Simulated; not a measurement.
# Ni2F4Ba2, PBEsol: a self-consistent calculation at fixed positions

Program: an electronic-structure code (development build), plane waves with its own PAW datasets. The cell is a known structure type with other elements put in, at an estimated volume. It was generated, and needn't be a real material.

## Input

Lengths are in Å, energies in eV and positions fractional. Keys for the starting density, mixing and convergence are left out.

```yaml
crystal:
  lattice:
    - [2.960942, 4.754044, 0.0]
    - [2.960942, -4.754044, 0.0]
    - [0.0, 0.0, -4.888397]
  atoms:
    - { symbol: Ni, position: [0.0, 0.0, 0.0], spin: 2, spin_axis: [0.0, 0.0, -1.0] }
    - { symbol: Ni, position: [0.0, 0.0, 0.5], spin: -2, spin_axis: [0.0, 0.0, -1.0] }
    - { symbol: F, position: [0.333, 0.167, 0.75] }
    - { symbol: F, position: [0.667, 0.833, 0.25] }
    - { symbol: F, position: [0.167, 0.333, 0.25] }
    - { symbol: F, position: [0.833, 0.667, 0.75] }
    - { symbol: Ba, position: [0.344, 0.656, 0.75] }
    - { symbol: Ba, position: [0.656, 0.344, 0.25] }
kpoints:
  mp_grid: { grid: [4, 4, 4], shift: [0.0, 0.0, 0.0] }
magnetization:
  noncollinear: true
  spin_orbit: false
scf:
  occupations: { method: fermi_dirac }
hamiltonian:
  pseudopotentials: { kind: paw }
  xc: pbesol
basis:
  ecutwfc: 420
```

## Result

- Free energy: -26540.5010 eV per cell, -3317.5626 eV per atom (its zero depends on the PAW datasets)
- Energy extrapolated to zero smearing: -26540.3927 eV per cell
- Valence electrons: 84
- k-points at the start of the run: 21
- Spin: spinor wavefunctions
- Total spin moment of the cell: about (0.0, 0.0, 0.0) μB

Electrons near each atom are the smooth valence density's integral over a sphere (radii in Å: Ni 1.38, F 0.96, Ba 1.40). The spheres may overlap, only waves up to 11 Å⁻¹ are summed, and the values aren't ionic charges. The spin moments are the program's own, under a smooth weight round each atom that overlaps its neighbours', so an atom can show some of a neighbour's spin and they needn't add up to the total.

| Atom | Electrons | Spin moment (x, y, z), μB |
|---|---|---|
| Ni 1 | 17.67 | 0.00, 0.00, -0.68 |
| Ni 2 | 17.67 | 0.00, 0.00, 0.68 |
| F 3 | 6.69 | 0.00, 0.00, 0.00 |
| F 4 | 6.69 | 0.00, 0.00, 0.00 |
| F 5 | 6.69 | 0.00, 0.00, 0.00 |
| F 6 | 6.69 | 0.00, 0.00, 0.00 |
| Ba 7 | 7.32 | 0.00, 0.00, 0.00 |
| Ba 8 | 7.32 | 0.00, 0.00, 0.00 |

Long-wave Fourier components of the smooth valence density, as its integral over the cell times exp(-iG·r), in electrons:

| h k l | d, Å | Re | Im |
|---|---|---|---|
| 0 1 0 | 5.027 | 25.1 | 0.00 |
| 1 0 0 | 5.027 | 25.1 | 0.00 |
| 1 -1 0 | 4.754 | 39.9 | 0.00 |
| 0 1 1 | 3.505 | -7.09 | 0.00 |
| 0 1 -1 | 3.505 | 7.09 | 0.00 |
| 1 0 1 | 3.505 | 7.09 | 0.00 |
| 1 0 -1 | 3.505 | -7.09 | 0.00 |
| 1 -1 1 | 3.408 | 11.9 | 0.00 |
| 1 -1 -1 | 3.408 | -11.9 | 0.00 |
| 1 1 0 | 2.961 | 12.3 | 0.00 |
| 1 -2 0 | 2.794 | 31.9 | 0.00 |
| 2 -1 0 | 2.794 | 31.9 | 0.00 |
| 0 2 0 | 2.513 | 13.2 | 0.00 |
| 2 0 0 | 2.513 | 13.2 | 0.00 |

This state isn't known to be the ground state.
